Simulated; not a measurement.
# Hg4As2Ag2S2, r2SCAN: a self-consistent calculation at fixed positions

Program: an electronic-structure code (development build), plane waves with its own PAW datasets. The cell is a known structure type with other elements put in, then strained and with its atoms displaced. It was generated, and needn't be a real material.

## Input

Lengths are in Å, energies in eV and positions fractional. Keys for the starting density, mixing and convergence are left out.

```yaml
crystal:
  lattice:
    - [3.945483, 0.008783, 0.052913]
    - [1.957578, -6.65735, 0.233756]
    - [-0.117579, 0.266804, -8.53985]
  atoms:
    - { symbol: Hg, position: [0.344756, 0.318787, 0.450214] }
    - { symbol: Hg, position: [0.649022, 0.660334, 0.943416] }
    - { symbol: Hg, position: [0.662432, 0.688921, 0.56345] }
    - { symbol: Hg, position: [0.347309, 0.320689, 0.082541] }
    - { symbol: As, position: [0.28053, 0.417782, 0.731692] }
    - { symbol: As, position: [0.694676, 0.583826, 0.254247] }
    - { symbol: Ag, position: [0.97188, 0.011226, 0.509102] }
    - { symbol: Ag, position: [0.987136, 0.999273, 0.009961] }
    - { symbol: S, position: [0.914537, 0.179682, 0.771612] }
    - { symbol: S, position: [0.070013, 0.843477, 0.245886] }
kpoints:
  mp_grid: { grid: [5, 3, 2], shift: [0.0, 0.5, 0.5] }
magnetization:
  spin_polarized: false
scf:
  occupations: { method: cold, width: 0.0517 }
  lower_state_search: "off"
hamiltonian:
  pseudopotentials: { kind: paw }
  xc: r2scan
basis:
  ecutwfc: 500
```

## Result

- Free energy: -82057.6423 eV per cell, -8205.7642 eV per atom (its zero depends on the PAW datasets)
- Energy extrapolated to zero smearing: -82057.6418 eV per cell
- Valence electrons: 160
- k-points at the start of the run: 15
- Spin: not polarised

Electrons near each atom are the smooth valence density's integral over a sphere (radii in Å: Hg 1.40, As 1.40, Ag 1.40, S 1.32). The spheres may overlap, only waves up to 11 Å⁻¹ are summed, and the values aren't ionic charges.

| Atom | Electrons |
|---|---|
| Hg 1 | 18.67 |
| Hg 2 | 18.58 |
| Hg 3 | 18.60 |
| Hg 4 | 18.57 |
| As 5 | 13.93 |
| As 6 | 13.85 |
| Ag 7 | 18.10 |
| Ag 8 | 18.14 |
| S 9 | 5.31 |
| S 10 | 5.32 |

Long-wave Fourier components of the smooth valence density, as its integral over the cell times exp(-iG·r), in electrons:

| h k l | d, Å | Re | Im |
|---|---|---|---|
| 0 0 1 | 8.525 | -2.36 | -1.50 |
| 0 1 0 | 6.652 | -15.6 | -2.05 |
| 0 1 -1 | 5.411 | 2.40 | 2.15 |
| 0 1 1 | 5.093 | -3.00 | 1.11 |
| 0 0 2 | 4.263 | 42.2 | -10.2 |
| 1 0 0 | 3.788 | -4.16 | 3.73 |
| 1 1 0 | 3.776 | 0.24 | 2.07 |
| 0 1 -2 | 3.695 | 29.3 | 1.10 |
| 1 1 -1 | 3.510 | 3.62 | -2.98 |
| 0 1 2 | 3.491 | 23.4 | -0.51 |
| 1 0 -1 | 3.472 | 0.32 | -1.60 |
| 1 0 1 | 3.450 | 0.45 | 2.48 |
| 1 1 1 | 3.397 | 5.48 | -5.03 |
| 0 2 0 | 3.326 | 1.66 | -2.28 |

This state isn't known to be the ground state.
